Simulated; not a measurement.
# Mn3SnCl, LDA: a self-consistent calculation at fixed positions

Program: an electronic-structure code (development build), plane waves with its own PAW datasets. The cell is a crystal's, with a point defect. It was generated, and needn't be a real material.

## Input

Lengths are in Å, energies in eV and positions fractional. Keys for the starting density, mixing and convergence are left out.

```yaml
crystal:
  lattice:
    - [4.449048, 0.037887, -0.019137]
    - [0.037887, 4.455006, -0.006784]
    - [-0.019137, -0.006784, 4.493658]
  atoms:
    - { symbol: Mn, position: [0.992224, 0.003407, 0.009326], spin: 4.5, spin_axis: [1.0, 0.0, 0.0] }
    - { symbol: Sn, position: [0.996005, 0.501318, 0.491699] }
    - { symbol: Mn, position: [0.496208, 0.006316, 0.483323], spin: 4.5, spin_axis: [-0.5, 0.86602, 0.0] }
    - { symbol: Mn, position: [0.494223, 0.50645, 0.011124], spin: 4.5, spin_axis: [-0.49999, -0.86603, 0.0] }
    - { symbol: Cl, position: [0.504707, 0.498422, 0.508049] }
kpoints:
  mp_grid: { grid: [4, 4, 4], shift: [0.5, 0.0, 0.0] }
magnetization:
  noncollinear: true
  spin_orbit: false
scf:
  occupations: { method: fermi_dirac }
hamiltonian:
  pseudopotentials: { kind: paw }
  xc: lda
basis:
  ecutwfc: 420
```

## Result

- Free energy: -18440.0595 eV per cell, -3688.0119 eV per atom (its zero depends on the PAW datasets)
- Energy extrapolated to zero smearing: -18439.9942 eV per cell
- Valence electrons: 66
- k-points at the start of the run: 32
- Spin: spinor wavefunctions
- Total spin moment of the cell: about (-2.9, 9.8, 0.0) μB

Electrons near each atom are the smooth valence density's integral over a sphere (radii in Å: Mn 1.40, Sn 1.40, Cl 1.28). The spheres may overlap, only waves up to 11 Å⁻¹ are summed, and the values aren't ionic charges. The spin moments are the program's own, under a smooth weight round each atom that overlaps its neighbours', so an atom can show some of a neighbour's spin and they needn't add up to the total.

| Atom | Electrons | Spin moment (x, y, z), μB |
|---|---|---|
| Mn 1 | 13.89 | -1.00, 3.39, 0.00 |
| Sn 2 | 12.68 | 0.00, 0.00, 0.00 |
| Mn 3 | 14.44 | -0.82, 2.73, 0.00 |
| Mn 4 | 14.40 | -0.85, 2.79, 0.00 |
| Cl 5 | 6.99 | -0.06, 0.19, 0.00 |

Long-wave Fourier components of the smooth valence density, as its integral over the cell times exp(-iG·r), in electrons:

| h k l | d, Å | Re | Im |
|---|---|---|---|
| 0 0 1 | 4.494 | -3.05 | -3.25 |
| 0 1 0 | 4.455 | -3.05 | -0.22 |
| 1 0 0 | 4.448 | -6.89 | 0.27 |
| 1 0 -1 | 3.175 | 5.72 | -0.57 |
| 1 1 0 | 3.175 | 5.74 | 0.21 |
| 0 1 -1 | 3.168 | 1.50 | 1.36 |
| 0 1 1 | 3.159 | 1.44 | -0.15 |
| 1 0 1 | 3.148 | 5.65 | 0.70 |
| 1 -1 0 | 3.121 | 5.64 | 0.45 |
| 1 1 -1 | 2.603 | 32.5 | -0.04 |
| 1 1 1 | 2.583 | 32.4 | 0.51 |
| 1 -1 -1 | 2.568 | 32.1 | 2.04 |
| 1 -1 1 | 2.559 | 32.1 | 2.57 |
| 0 0 2 | 2.247 | 32.9 | -0.01 |

This state isn't known to be the ground state.
